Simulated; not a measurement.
# Tl2Se4Co3Ir, r2SCAN: a self-consistent calculation at fixed positions

Program: an electronic-structure code (development build), plane waves with its own PAW datasets. The cell is a crystal's, with a point defect. It was generated, and needn't be a real material.

## Input

Lengths are in Å, energies in eV and positions fractional. Keys for the starting density, mixing and convergence are left out.

```yaml
crystal:
  lattice:
    - [0.026626, 7.604724, 0.155068]
    - [3.874293, 0.013313, -0.039694]
    - [2.013424, 1.771848, -6.797468]
  atoms:
    - { symbol: Tl, position: [0.000202, 0.012701, 0.98203] }
    - { symbol: Tl, position: [0.487358, 0.970009, 0.005884] }
    - { symbol: Se, position: [0.171802, 0.359599, 0.303613] }
    - { symbol: Se, position: [0.674467, 0.37565, 0.297807] }
    - { symbol: Se, position: [0.325581, 0.656128, 0.691371] }
    - { symbol: Se, position: [0.822752, 0.627334, 0.713298] }
    - { symbol: Co, position: [0.357287, 0.245671, 0.500988] }
    - { symbol: Ir, position: [0.873491, 0.243335, 0.504123] }
    - { symbol: Co, position: [0.147769, 0.740028, 0.496079] }
    - { symbol: Co, position: [0.618094, 0.718639, 0.514779] }
kpoints:
  mp_grid: { grid: [3, 5, 3], shift: [0.0, 0.5, 0.0] }
magnetization:
  spin_polarized: false
scf:
  occupations: { method: fermi_dirac }
  lower_state_search: "off"
hamiltonian:
  pseudopotentials: { kind: paw }
  xc: r2scan
total_charge: -2
basis:
  ecutwfc: 500
```

## Result

- Free energy: -72147.8396 eV per cell, -7214.7840 eV per atom (its zero depends on the PAW datasets)
- Energy extrapolated to zero smearing: -72147.6493 eV per cell
- Valence electrons: 160
- k-points at the start of the run: 23
- Spin: not polarised

Electrons near each atom are the smooth valence density's integral over a sphere (radii in Å: Tl 1.40, Se 1.40, Co 1.39, Ir 1.40). The spheres may overlap, only waves up to 11 Å⁻¹ are summed, and the values aren't ionic charges.

| Atom | Electrons |
|---|---|
| Tl 1 | 11.27 |
| Tl 2 | 11.26 |
| Se 3 | 15.59 |
| Se 4 | 15.43 |
| Se 5 | 15.61 |
| Se 6 | 15.47 |
| Co 7 | 17.21 |
| Ir 8 | 16.44 |
| Co 9 | 17.28 |
| Co 10 | 17.07 |

Long-wave Fourier components of the smooth valence density, as its integral over the cell times exp(-iG·r), in electrons:

| h k l | d, Å | Re | Im |
|---|---|---|---|
| 1 0 0 | 7.398 | -1.43 | -4.25 |
| 0 0 1 | 6.811 | -58.3 | 2.53 |
| 1 0 1 | 5.716 | 0.36 | 5.34 |
| 1 0 -1 | 4.516 | 4.20 | 4.79 |
| 0 1 1 | 3.746 | -6.86 | 0.69 |
| 0 1 0 | 3.706 | -18.0 | 3.49 |
| 2 0 0 | 3.699 | -18.0 | -0.93 |
| 2 0 1 | 3.623 | -6.06 | 3.63 |
| 1 1 1 | 3.434 | 0.53 | 0.76 |
| 1 0 2 | 3.409 | -2.28 | -1.24 |
| 0 0 2 | 3.406 | 28.6 | -0.56 |
| 1 -1 0 | 3.398 | 1.42 | 0.39 |
| 1 -1 -1 | 3.257 | -1.18 | 0.07 |
| 1 1 0 | 3.235 | 1.09 | -8.07 |

This state isn't known to be the ground state.
